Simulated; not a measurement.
# BaTiO3, B3LYP: a self-consistent calculation at fixed positions

Program: an electronic-structure code (development build), plane waves with its own PAW datasets. The cell matches entry 9014627 of the Crystallography Open Database, at 0.993 times its volume per atom.

## Input

Lengths are in Å, energies in eV and positions fractional. Keys for the starting density, mixing and convergence are left out.

```yaml
crystal:
  lattice:
    - [-3.97095059, 0.0, 0.0]
    - [0.0, -2.82862644, 2.83830293]
    - [0.0, 2.82862644, 2.83830293]
  atoms:
    - { symbol: Ba, position: [0.0, 0.0, 0.0] }
    - { symbol: Ti, position: [0.5, 0.5143, 0.5143] }
    - { symbol: O, position: [0.0, 0.489, 0.489] }
    - { symbol: O, position: [0.5, 0.99223, 0.50443] }
    - { symbol: O, position: [0.5, 0.50443, 0.99223] }
kpoints:
  mp_grid: { grid: [3, 3, 3], shift: [0, 0, 0] }
magnetization:
  spin_polarized: false
scf:
  occupations: { method: gaussian, width: 0.0769 }
hamiltonian:
  pseudopotentials: { kind: paw }
  xc: b3lyp
basis:
  ecutwfc: 420
```

## Result

The hybrid ran on the mesh above. Its free energy and density were then corrected to a 5×5×5 mesh, by adding the change that a BLYP run showed between the two meshes.

- Free energy: -10187.4097 eV per cell, -2037.4819 eV per atom (its zero depends on the PAW datasets)
- Valence electrons: 40
- k-points at the start of the run: 8
- Spin: not polarised

Electrons near each atom are the smooth valence density's integral over a sphere (radii in Å: Ba 1.40, Ti 1.40, O 0.95). The spheres may overlap, only waves up to 11 Å⁻¹ are summed, and the values aren't ionic charges.

| Atom | Electrons |
|---|---|
| Ba 1 | 7.44 |
| Ti 2 | 11.69 |
| O 3 | 5.77 |
| O 4 | 5.77 |
| O 5 | 5.77 |

Long-wave Fourier components of the smooth valence density, as its integral over the cell times exp(-iG·r), in electrons:

| h k l | d, Å | Re | Im |
|---|---|---|---|
| 0 0 1 | 4.007 | -8.46 | 0.82 |
| 0 1 0 | 4.007 | -8.46 | 0.82 |
| 1 0 0 | 3.971 | -8.49 | 0.00 |
| 0 1 1 | 2.838 | 5.33 | -0.83 |
| 0 1 -1 | 2.829 | 5.47 | 0.00 |
| 1 0 1 | 2.821 | 5.40 | -1.26 |
| 1 0 -1 | 2.821 | 5.40 | 1.26 |
| 1 1 0 | 2.821 | 5.40 | -1.26 |
| 1 -1 0 | 2.821 | 5.40 | 1.26 |
| 1 1 1 | 2.309 | 7.25 | 1.69 |
| 1 -1 -1 | 2.309 | 7.25 | -1.69 |
| 1 1 -1 | 2.304 | 7.14 | 0.00 |
| 1 -1 1 | 2.304 | 7.14 | 0.00 |
| 0 0 2 | 2.004 | 14.8 | -0.28 |

This state isn't known to be the ground state.
